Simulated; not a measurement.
# Sb2Br2S, r2SCAN: a self-consistent calculation at fixed positions

Program: an electronic-structure code (development build), plane waves with its own PAW datasets. The cell is a known structure type with other elements put in, then strained and with its atoms displaced. It was generated, and needn't be a real material.

## Input

Lengths are in Å, energies in eV and positions fractional. Keys for the starting density, mixing and convergence are left out.

```yaml
crystal:
  lattice:
    - [2.010474, 3.391352, -0.021099]
    - [-2.107459, 3.447347, -0.021929]
    - [0.034306, -2.33876, 9.603137]
  atoms:
    - { symbol: Sb, position: [0.384833, 0.392049, 0.179577] }
    - { symbol: Sb, position: [0.608627, 0.602496, 0.806468] }
    - { symbol: Br, position: [0.82086, 0.761687, 0.363634] }
    - { symbol: Br, position: [0.207357, 0.20703, 0.649556] }
    - { symbol: S, position: [0.999482, 0.017329, 0.003219] }
kpoints:
  mp_grid: { grid: [5, 5, 2], shift: [0.5, 0.5, 0.0] }
magnetization:
  spin_polarized: false
scf:
  occupations: { method: gaussian, width: 0.0252 }
  lower_state_search: "off"
hamiltonian:
  pseudopotentials: { kind: paw }
  xc: r2scan
basis:
  ecutwfc: 500
```

## Result

- Free energy: -19489.2726 eV per cell, -3897.8545 eV per atom (its zero depends on the PAW datasets)
- Energy extrapolated to zero smearing: -19489.2718 eV per cell
- Valence electrons: 50
- k-points at the start of the run: 26
- Spin: not polarised

Electrons near each atom are the smooth valence density's integral over a sphere (radii in Å: Sb 1.40, Br 1.40, S 1.32). The spheres may overlap, only waves up to 11 Å⁻¹ are summed, and the values aren't ionic charges.

| Atom | Electrons |
|---|---|
| Sb 1 | 12.84 |
| Sb 2 | 12.88 |
| Br 3 | 6.06 |
| Br 4 | 6.11 |
| S 5 | 5.17 |

Long-wave Fourier components of the smooth valence density, as its integral over the cell times exp(-iG·r), in electrons:

| h k l | d, Å | Re | Im |
|---|---|---|---|
| 0 0 1 | 9.588 | 8.42 | 0.67 |
| 0 0 2 | 4.794 | -14.1 | -1.36 |
| 0 1 0 | 3.541 | -11.1 | -0.45 |
| 0 1 -1 | 3.471 | 2.07 | -1.26 |
| 1 0 0 | 3.456 | -9.20 | -0.48 |
| 1 1 -1 | 3.399 | -11.7 | -0.14 |
| 1 0 -1 | 3.391 | 2.29 | 0.26 |
| 1 1 0 | 3.316 | 1.11 | -0.23 |
| 0 0 3 | 3.196 | -8.54 | -3.16 |
| 0 1 1 | 3.190 | -9.03 | -1.13 |
| 1 0 1 | 3.128 | -10.3 | -1.51 |
| 1 1 -2 | 3.102 | -8.32 | 0.98 |
| 0 1 -2 | 3.043 | 25.4 | -0.45 |
| 1 0 -2 | 2.989 | 24.8 | -1.10 |

This state isn't known to be the ground state.
